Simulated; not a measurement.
# Mg2In4S8, PBE: a self-consistent calculation at fixed positions

Program: an electronic-structure code (development build), plane waves with its own PAW datasets. The cell is a slab in vacuum. It was generated, and needn't be a real material.

## Input

Lengths are in Å, energies in eV and positions fractional. Keys for the starting density, mixing and convergence are left out.

```yaml
crystal:
  lattice:
    - [7.70341, 0.0, 0.0]
    - [3.921048, -6.697105, 0.0]
    - [0.0, 0.0, 19.30466251]
  atoms:
    - { symbol: Mg, position: [0.180638, 0.126094, 0.4711853] }
    - { symbol: Mg, position: [0.504652, 0.461036, 0.58176512] }
    - { symbol: In, position: [0.677439, 0.641501, 0.36527815] }
    - { symbol: In, position: [0.694795, 0.100457, 0.37926466] }
    - { symbol: In, position: [0.798308, 0.824048, 0.5343803] }
    - { symbol: In, position: [0.110071, 0.694035, 0.37127957] }
    - { symbol: S, position: [0.664403, 0.617775, 0.62814038] }
    - { symbol: S, position: [0.012072, 0.501852, 0.43918114] }
    - { symbol: S, position: [0.535379, 0.471666, 0.45627277] }
    - { symbol: S, position: [0.509002, 0.955051, 0.45368621] }
    - { symbol: S, position: [0.666558, 0.095894, 0.62504549] }
    - { symbol: S, position: [0.963471, 0.993368, 0.44951241] }
    - { symbol: S, position: [0.186808, 0.63447, 0.62541511] }
    - { symbol: S, position: [0.148255, 0.129763, 0.63472185] }
kpoints:
  mp_grid: { grid: [3, 3, 1], shift: [0.5, 0.5, 0.0] }
magnetization:
  spin_polarized: false
scf:
  occupations: { method: fermi_dirac }
hamiltonian:
  pseudopotentials: { kind: paw }
  xc: pbe
basis:
  ecutwfc: 420
efield:
  axis: 3
  dipole_correction: true
```

## Result

- Free energy: -33453.5098 eV per cell, -2389.5364 eV per atom (its zero depends on the PAW datasets)
- Energy extrapolated to zero smearing: -33453.2622 eV per cell
- Valence electrons: 120
- k-points at the start of the run: 5
- Spin: not polarised

Electrons near each atom are the smooth valence density's integral over a sphere (radii in Å: Mg 1.40, In 1.40, S 1.32). The spheres may overlap, only waves up to 11 Å⁻¹ are summed, and the values aren't ionic charges.

| Atom | Electrons |
|---|---|
| Mg 1 | 9.03 |
| Mg 2 | 9.27 |
| In 3 | 11.34 |
| In 4 | 11.50 |
| In 5 | 11.30 |
| In 6 | 11.45 |
| S 7 | 5.01 |
| S 8 | 5.36 |
| S 9 | 5.18 |
| S 10 | 5.45 |
| S 11 | 5.04 |
| S 12 | 5.53 |
| S 13 | 5.00 |
| S 14 | 4.74 |

Long-wave Fourier components of the smooth valence density, as its integral over the cell times exp(-iG·r), in electrons:

| h k l | d, Å | Re | Im |
|---|---|---|---|
| 0 0 1 | 19.305 | -95.9 | -12.0 |
| 0 0 2 | 9.652 | 40.1 | 17.3 |
| 1 1 0 | 6.708 | 0.46 | 12.8 |
| 0 1 0 | 6.697 | 1.00 | 15.9 |
| 1 0 0 | 6.648 | -2.25 | 18.7 |
| 0 0 3 | 6.435 | 11.5 | -14.2 |
| 1 1 1 | 6.336 | 4.83 | -7.23 |
| 1 1 -1 | 6.336 | -3.17 | -12.4 |
| 0 1 1 | 6.327 | 4.46 | -12.8 |
| 0 1 -1 | 6.327 | -10.1 | -9.47 |
| 1 0 1 | 6.286 | 7.92 | -19.0 |
| 1 0 -1 | 6.286 | -5.00 | -9.39 |
| 1 1 2 | 5.508 | -7.88 | -1.93 |
| 1 1 -2 | 5.508 | -0.42 | 6.60 |

This state isn't known to be the ground state.
